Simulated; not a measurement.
# Sc3Ag3Sn3, PBE: a self-consistent calculation at fixed positions

Program: an electronic-structure code (development build), plane waves with its own PAW datasets. The cell matches entry 4307156 of the Crystallography Open Database, at 1.037 times its volume per atom.

## Input

Lengths are in Å, energies in eV and positions fractional. Keys for the starting density, mixing and convergence are left out.

```yaml
crystal:
  lattice:
    - [3.583745, 6.207227, 0.0]
    - [-3.583745, 6.207227, 0.0]
    - [0.0, 0.0, 4.391379]
  atoms:
    - { symbol: Sc, position: [0.5618, 0.4382, 0.5] }
    - { symbol: Sc, position: [0.4382, 0.0, 0.5] }
    - { symbol: Sc, position: [0.0, 0.5618, 0.5] }
    - { symbol: Ag, position: [0.2434, 0.7566, 0.0] }
    - { symbol: Ag, position: [0.7566, 0.0, 0.0] }
    - { symbol: Ag, position: [0.0, 0.2434, 0.0] }
    - { symbol: Sn, position: [0.6667, 0.6666, 0.0] }
    - { symbol: Sn, position: [0.3333, 0.3334, 0.0] }
    - { symbol: Sn, position: [0.0, 0.0, 0.5] }
kpoints:
  mp_grid: { grid: [3, 3, 4], shift: [0.0, 0.0, 0.0] }
magnetization:
  spin_polarized: false
scf:
  occupations: { method: fermi_dirac }
  lower_state_search: "off"
hamiltonian:
  pseudopotentials: { kind: paw }
  xc: pbe
basis:
  ecutwfc: 420
```

## Result

- Free energy: -47255.9128 eV per cell, -5250.6570 eV per atom (its zero depends on the PAW datasets)
- Energy extrapolated to zero smearing: -47255.8682 eV per cell
- Valence electrons: 132
- k-points at the start of the run: 12
- Spin: not polarised

Electrons near each atom are the smooth valence density's integral over a sphere (radii in Å: Sc 1.40, Ag 1.40, Sn 1.40). The spheres may overlap, only waves up to 11 Å⁻¹ are summed, and the values aren't ionic charges.

| Atom | Electrons |
|---|---|
| Sc 1 | 9.39 |
| Sc 2 | 9.39 |
| Sc 3 | 9.39 |
| Ag 4 | 18.15 |
| Ag 5 | 18.15 |
| Ag 6 | 18.15 |
| Sn 7 | 12.46 |
| Sn 8 | 12.46 |
| Sn 9 | 12.39 |

Long-wave Fourier components of the smooth valence density, as its integral over the cell times exp(-iG·r), in electrons:

| h k l | d, Å | Re | Im |
|---|---|---|---|
| 0 1 0 | 6.207 | 10.5 | 0.00 |
| 1 0 0 | 6.207 | 10.5 | 0.00 |
| 1 1 0 | 6.207 | 10.5 | 0.00 |
| 0 0 1 | 4.391 | 32.7 | 0.00 |
| 0 1 1 | 3.585 | 2.63 | 0.00 |
| 0 1 -1 | 3.585 | 2.63 | 0.00 |
| 1 0 1 | 3.585 | 2.65 | 0.00 |
| 1 0 -1 | 3.585 | 2.65 | 0.00 |
| 1 1 1 | 3.585 | 2.65 | 0.00 |
| 1 1 -1 | 3.585 | 2.65 | 0.00 |
| 1 2 0 | 3.584 | 7.14 | 16.6 |
| 1 -1 0 | 3.584 | 7.14 | 16.6 |
| 2 1 0 | 3.584 | 7.14 | -16.6 |
| 0 2 0 | 3.104 | 2.71 | 0.00 |

This state isn't known to be the ground state.
